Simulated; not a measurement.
# F6ReK2, PBE: a self-consistent calculation at fixed positions

Program: an electronic-structure code (development build), plane waves with its own PAW datasets. The cell is a slab in vacuum. It was generated, and needn't be a real material.

## Input

Lengths are in Å, energies in eV and positions fractional. Keys for the starting density, mixing and convergence are left out.

```yaml
crystal:
  lattice:
    - [6.223394, 0.0, 0.0]
    - [0.139631, 4.75134, 0.0]
    - [0.0, 0.0, 20.50114313]
  atoms:
    - { symbol: F, position: [0.006977, 0.785564, 0.53278303] }
    - { symbol: F, position: [0.497235, 0.806615, 0.54986819] }
    - { symbol: F, position: [0.230643, 0.757756, 0.41873607] }
    - { symbol: F, position: [0.505991, 0.205049, 0.45239976] }
    - { symbol: F, position: [0.272939, 0.217556, 0.58407254] }
    - { symbol: F, position: [0.006341, 0.25197, 0.46045114] }
    - { symbol: Re, position: [0.24895, 0.982977, 0.49238597] }
    - { symbol: K, position: [0.717486, 0.355036, 0.58538897] }
    - { symbol: K, position: [0.749412, 0.710962, 0.41461103] }
kpoints:
  mp_grid: { grid: [3, 4, 1], shift: [0.5, 0.5, 0.0] }
magnetization:
  spin_polarized: false
scf:
  occupations: { method: cold, width: 0.2817 }
  lower_state_search: "off"
hamiltonian:
  pseudopotentials: { kind: paw }
  xc: pbe
efield:
  axis: 3
  dipole_correction: true
  amplitude: 0.219
basis:
  ecutwfc: 420
```

## Result

- Free energy: -18796.5075 eV per cell, -2088.5008 eV per atom (its zero depends on the PAW datasets)
- Energy extrapolated to zero smearing: -18796.4221 eV per cell
- Valence electrons: 75
- k-points at the start of the run: 6
- Spin: not polarised

Electrons near each atom are the smooth valence density's integral over a sphere (radii in Å: F 0.96, Re 1.40, K 1.40). The spheres may overlap, only waves up to 11 Å⁻¹ are summed, and the values aren't ionic charges.

| Atom | Electrons |
|---|---|
| F 1 | 6.69 |
| F 2 | 6.66 |
| F 3 | 6.74 |
| F 4 | 6.67 |
| F 5 | 6.63 |
| F 6 | 6.67 |
| Re 7 | 13.70 |
| K 8 | 7.78 |
| K 9 | 7.78 |

Long-wave Fourier components of the smooth valence density, as the integral over the cell of the density times exp(-iG·r), in electrons:

| h k l | d, Å | Re | Im |
|---|---|---|---|
| 0 0 1 | 20.501 | -69.0 | -0.77 |
| 0 0 2 | 10.251 | 52.8 | 1.53 |
| 0 0 3 | 6.834 | -31.2 | -2.29 |
| 1 0 0 | 6.221 | -1.66 | -11.7 |
| 1 0 1 | 5.953 | 0.88 | 9.79 |
| 1 0 -1 | 5.953 | 1.37 | 13.8 |
| 1 0 2 | 5.318 | 0.94 | -8.48 |
| 1 0 -2 | 5.318 | -0.26 | -15.3 |
| 0 0 4 | 5.125 | 9.80 | 2.95 |
| 0 1 0 | 4.751 | 12.3 | 2.07 |
| 0 1 1 | 4.629 | -6.78 | -2.79 |
| 0 1 -1 | 4.629 | -18.3 | -1.18 |
| 1 0 3 | 4.600 | -3.40 | 7.80 |
| 1 0 -3 | 4.600 | -1.21 | 15.5 |

This state isn't known to be the ground state.
